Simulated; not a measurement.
# Fe2O2Br2, PBE: a self-consistent calculation at fixed positions

Program: an electronic-structure code (development build), plane waves with its own PAW datasets. The cell is a known structure type with other elements put in, then strained and with its atoms displaced. It was generated, and needn't be a real material.

## Input

Lengths are in Å, energies in eV and positions fractional. Keys for the starting density, mixing and convergence are left out.

```yaml
crystal:
  lattice:
    - [3.888869, -0.003715, -0.001572]
    - [-0.003269, 3.427459, -0.012175]
    - [-0.003206, -0.028223, 7.899957]
  atoms:
    - { symbol: Fe, position: [0.000294, 0.486327, 0.091166] }
    - { symbol: Fe, position: [0.485772, 0.026023, 0.906268] }
    - { symbol: O, position: [0.9957, 0.994603, 0.913663] }
    - { symbol: O, position: [0.494795, 0.483114, 0.079701] }
    - { symbol: Br, position: [0.011766, 0.997165, 0.310627] }
    - { symbol: Br, position: [0.486346, 0.512549, 0.710018] }
kpoints:
  mp_grid: { grid: [5, 5, 3], shift: [0.5, 0.5, 0.5] }
magnetization:
  spin_polarized: true
scf:
  occupations: { method: fermi_dirac }
hamiltonian:
  pseudopotentials: { kind: paw }
  xc: pbe
total_charge: 1
basis:
  ecutwfc: 420
```

## Result

- Free energy: -15667.8159 eV per cell, -2611.3026 eV per atom (its zero depends on the PAW datasets)
- Energy extrapolated to zero smearing: -15667.7297 eV per cell
- Valence electrons: 57
- k-points at the start of the run: 38
- Spin: collinear
- Total spin moment of the cell: about 6.4 μB

Electrons near each atom are the smooth valence density's integral over a sphere (radii in Å: Fe 1.40, O 0.95, Br 1.40). The spheres may overlap, only waves up to 11 Å⁻¹ are summed, and the values aren't ionic charges. The spin moments are the program's own, from other spheres that don't overlap.

| Atom | Electrons | Spin moment, μB |
|---|---|---|
| Fe 1 | 15.62 | 3.01 |
| Fe 2 | 15.94 | 2.20 |
| O 3 | 5.57 | 0.24 |
| O 4 | 5.57 | 0.11 |
| Br 5 | 5.93 | 0.13 |
| Br 6 | 6.02 | 0.01 |

Long-wave Fourier components of the smooth valence density, as its integral over the cell times exp(-iG·r), in electrons:

| h k l | d, Å | Re | Im |
|---|---|---|---|
| 0 0 1 | 7.900 | 31.2 | 0.64 |
| 0 0 2 | 3.950 | 8.45 | 1.31 |
| 1 0 0 | 3.889 | 0.02 | -1.82 |
| 1 0 -1 | 3.490 | -0.94 | 14.3 |
| 1 0 1 | 3.488 | 0.06 | -15.9 |
| 0 1 0 | 3.427 | -0.01 | -3.02 |
| 0 1 -1 | 3.152 | -0.63 | -14.0 |
| 0 1 1 | 3.136 | -0.58 | 8.48 |
| 1 0 -2 | 2.772 | -0.30 | 9.83 |
| 1 0 2 | 2.770 | 1.06 | -10.0 |
| 0 0 3 | 2.633 | -0.33 | -0.72 |
| 0 1 -2 | 2.598 | -0.64 | -29.2 |
| 0 1 2 | 2.580 | 0.00 | 26.4 |
| 1 -1 0 | 2.574 | -8.30 | -1.86 |

This state isn't known to be the ground state.
